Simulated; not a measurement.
# RbF3V, PBE0: a self-consistent calculation at fixed positions

Program: an electronic-structure code (development build), plane waves with its own PAW datasets. The cell matches entry 4344528 of the Crystallography Open Database, at 1.032 times its volume per atom.

## Input

Lengths are in Å, energies in eV and positions fractional. Keys for the starting density, mixing and convergence are left out.

```yaml
crystal:
  lattice:
    - [4.225888, 0.0, 0.0]
    - [0.0, 4.225888, 0.0]
    - [0.0, 0.0, 4.225888]
  atoms:
    - { symbol: Rb, position: [0.0, 0.0, 0.0], spin: 0.0 }
    - { symbol: F, position: [0.5, 0.5, 0.0], spin: 0.0 }
    - { symbol: F, position: [0.0, 0.5, 0.5], spin: 0.0 }
    - { symbol: F, position: [0.5, 0.0, 0.5], spin: 0.0 }
    - { symbol: V, position: [0.5, 0.5, 0.5], spin: 2.0 }
kpoints:
  mp_grid: { grid: [3, 3, 3], shift: [0, 0, 0] }
magnetization:
  spin_polarized: true
scf:
  occupations: { method: gaussian, width: 0.1197 }
hamiltonian:
  pseudopotentials: { kind: paw }
  xc: pbe0
basis:
  ecutwfc: 420
```

## Result

The hybrid ran on the mesh above. Its free energy and density were then corrected to a 4×4×4 mesh, by adding the change that a PBE run showed between the two meshes.

- Free energy: -8612.4951 eV per cell, -1722.4990 eV per atom (its zero depends on the PAW datasets)
- Valence electrons: 43
- k-points at the start of the run: 4
- Spin: collinear
- Total spin moment of the cell: about 3.0 μB

Electrons near each atom are the smooth valence density's integral over a sphere (radii in Å: Rb 1.40, F 0.96, V 1.40). The spheres may overlap, only waves up to 11 Å⁻¹ are summed, and the values aren't ionic charges. The spin moments are the program's own, from other spheres that don't overlap.

| Atom | Electrons | Spin moment, μB |
|---|---|---|
| Rb 1 | 7.46 | 0.00 |
| F 2 | 6.76 | 0.02 |
| F 3 | 6.76 | 0.02 |
| F 4 | 6.76 | 0.02 |
| V 5 | 12.10 | 2.31 |

Long-wave Fourier components of the smooth valence density, as its integral over the cell times exp(-iG·r), in electrons:

| h k l | d, Å | Re | Im |
|---|---|---|---|
| 0 0 1 | 4.226 | -10.5 | 0.00 |
| 0 1 0 | 4.226 | -10.5 | 0.00 |
| 1 0 0 | 4.226 | -10.5 | 0.00 |
| 0 1 1 | 2.988 | 6.96 | 0.00 |
| 0 1 -1 | 2.988 | 6.96 | 0.00 |
| 1 0 1 | 2.988 | 6.96 | 0.00 |
| 1 0 -1 | 2.988 | 6.96 | 0.00 |
| 1 1 0 | 2.988 | 6.96 | 0.00 |
| 1 -1 0 | 2.988 | 6.96 | 0.00 |
| 1 1 1 | 2.440 | 10.4 | 0.00 |
| 1 1 -1 | 2.440 | 10.4 | 0.00 |
| 1 -1 1 | 2.440 | 10.4 | 0.00 |
| 1 -1 -1 | 2.440 | 10.4 | 0.00 |
| 0 0 2 | 2.113 | 21.1 | 0.00 |

This state isn't known to be the ground state. A hybrid can settle in a wrong state on a partly filled d or f shell, so these values are doubtful.
